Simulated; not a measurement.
# Ge4Se4, PBEsol: a self-consistent calculation at fixed positions

Program: an electronic-structure code (development build), plane waves with its own PAW datasets. The cell is strained, with displaced atoms. It was generated, and needn't be a real material.

## Input

Lengths are in Å, energies in eV and positions fractional. Keys for the starting density, mixing and convergence are left out.

```yaml
crystal:
  lattice:
    - [4.273146, 0.000391, 0.002906]
    - [0.000961, 10.4856, 0.008549]
    - [0.002543, 0.003042, 3.742726]
  atoms:
    - { symbol: Ge, position: [0.10461, 0.123915, 0.263649] }
    - { symbol: Ge, position: [0.916678, 0.894354, 0.754424] }
    - { symbol: Ge, position: [0.651752, 0.375674, 0.757846] }
    - { symbol: Ge, position: [0.381602, 0.628341, 0.247469] }
    - { symbol: Se, position: [0.523108, 0.866352, 0.282163] }
    - { symbol: Se, position: [0.515618, 0.149359, 0.763822] }
    - { symbol: Se, position: [0.993191, 0.661298, 0.767286] }
    - { symbol: Se, position: [0.00516, 0.357286, 0.234349] }
kpoints:
  mp_grid: { grid: [4, 2, 5], shift: [0.0, 0.0, 0.5] }
magnetization:
  spin_polarized: false
scf:
  occupations: { method: fermi_dirac, width: 0.0101 }
  lower_state_search: "off"
hamiltonian:
  pseudopotentials: { kind: paw }
  xc: pbesol
basis:
  ecutwfc: 420
```

## Result

- Free energy: -38712.1108 eV per cell, -4839.0138 eV per atom (its zero depends on the PAW datasets)
- Energy extrapolated to zero smearing: -38712.1108 eV per cell
- Valence electrons: 120
- k-points at the start of the run: 22
- Spin: not polarised

Electrons near each atom are the smooth valence density's integral over a sphere (radii in Å: Ge 1.40, Se 1.40). The spheres may overlap, only waves up to 11 Å⁻¹ are summed, and the values aren't ionic charges.

| Atom | Electrons |
|---|---|
| Ge 1 | 12.79 |
| Ge 2 | 12.83 |
| Ge 3 | 12.92 |
| Ge 4 | 12.74 |
| Se 5 | 15.11 |
| Se 6 | 15.14 |
| Se 7 | 15.12 |
| Se 8 | 15.17 |

Long-wave Fourier components of the smooth valence density, as its integral over the cell times exp(-iG·r), in electrons:

| h k l | d, Å | Re | Im |
|---|---|---|---|
| 0 1 0 | 10.486 | 2.93 | -0.83 |
| 0 2 0 | 5.243 | -12.1 | 1.30 |
| 1 0 0 | 4.273 | 3.96 | 3.60 |
| 1 1 0 | 3.957 | -3.94 | 0.35 |
| 1 -1 0 | 3.957 | -8.78 | 0.14 |
| 0 0 1 | 3.743 | 1.21 | 0.24 |
| 0 1 1 | 3.527 | -3.18 | -0.90 |
| 0 1 -1 | 3.523 | -3.37 | -2.85 |
| 0 3 0 | 3.495 | 5.22 | 0.54 |
| 1 2 0 | 3.313 | -26.4 | 3.37 |
| 1 -2 0 | 3.312 | 25.4 | -1.71 |
| 0 2 1 | 3.049 | 2.42 | -3.52 |
| 0 2 -1 | 3.044 | -3.94 | 0.12 |
| 1 0 1 | 2.817 | -21.7 | 2.58 |

This state isn't known to be the ground state.
